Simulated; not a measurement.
# Ge2Cd2Ba, HSE06 with spin-orbit coupling: a self-consistent calculation at fixed positions

Program: an electronic-structure code (development build), plane waves with its own PAW datasets. The cell is strained, with displaced atoms. It was generated, and needn't be a real material.

## Input

Lengths are in Å, energies in eV and positions fractional. Keys for the starting density, mixing and convergence are left out.

```yaml
crystal:
  lattice:
    - [-0.035388, 4.670832, 0.026233]
    - [4.609211, -0.035388, 0.023185]
    - [2.258562, 2.285645, -5.741991]
  atoms:
    - { symbol: Ge, position: [0.353615, 0.329102, 0.262508] }
    - { symbol: Ge, position: [0.639437, 0.619769, 0.765687] }
    - { symbol: Cd, position: [0.722779, 0.209227, 0.48873] }
    - { symbol: Cd, position: [0.219415, 0.761797, 0.476996] }
    - { symbol: Ba, position: [0.003682, 0.982443, 0.99892] }
kpoints:
  mp_grid: { grid: [3, 3, 2], shift: [0, 0, 0] }
magnetization:
  noncollinear: true
  spin_orbit: true
scf:
  occupations: { method: fermi_dirac }
hamiltonian:
  pseudopotentials: { kind: paw_fr }
  xc: hse06
basis:
  ecutwfc: 420
```

## Result

The hybrid ran on the mesh above. Its free energy and density were then corrected to a 4×4×3 mesh, by adding the change that a PBE run showed between the two meshes.

- Free energy: -31058.8290 eV per cell, -6211.7658 eV per atom (its zero depends on the PAW datasets)
- Valence electrons: 78
- k-points at the start of the run: 10
- Spin: spinor wavefunctions, with every site's spin moment under 0.01 μB

Electrons near each atom are the smooth valence density's integral over a sphere (radii in Å: Ge 1.40, Cd 1.40, Ba 1.40). The spheres may overlap, only waves up to 11 Å⁻¹ are summed, and the values aren't ionic charges.

| Atom | Electrons |
|---|---|
| Ge 1 | 12.99 |
| Ge 2 | 12.85 |
| Cd 3 | 18.85 |
| Cd 4 | 18.89 |
| Ba 5 | 7.36 |

Long-wave Fourier components of the smooth valence density, as its integral over the cell times exp(-iG·r), in electrons:

| h k l | d, Å | Re | Im |
|---|---|---|---|
| 0 0 1 | 5.766 | -27.8 | -3.72 |
| 1 0 0 | 4.346 | -8.38 | -0.38 |
| 1 0 1 | 4.312 | -14.0 | 0.66 |
| 0 1 0 | 4.295 | -3.00 | -1.14 |
| 0 1 1 | 4.265 | -16.7 | -1.49 |
| 1 -1 0 | 3.306 | -3.93 | -5.92 |
| 1 1 1 | 3.256 | -2.84 | -8.27 |
| 1 0 -1 | 2.985 | 19.0 | 1.60 |
| 0 1 -1 | 2.967 | 12.6 | 4.18 |
| 1 0 2 | 2.952 | 16.9 | -0.95 |
| 0 1 2 | 2.938 | 16.9 | 0.95 |
| 0 0 2 | 2.883 | 9.88 | 8.99 |
| 1 -1 -1 | 2.869 | 29.4 | -0.87 |
| 1 -1 1 | 2.867 | 28.0 | 4.63 |

This state isn't known to be the ground state.
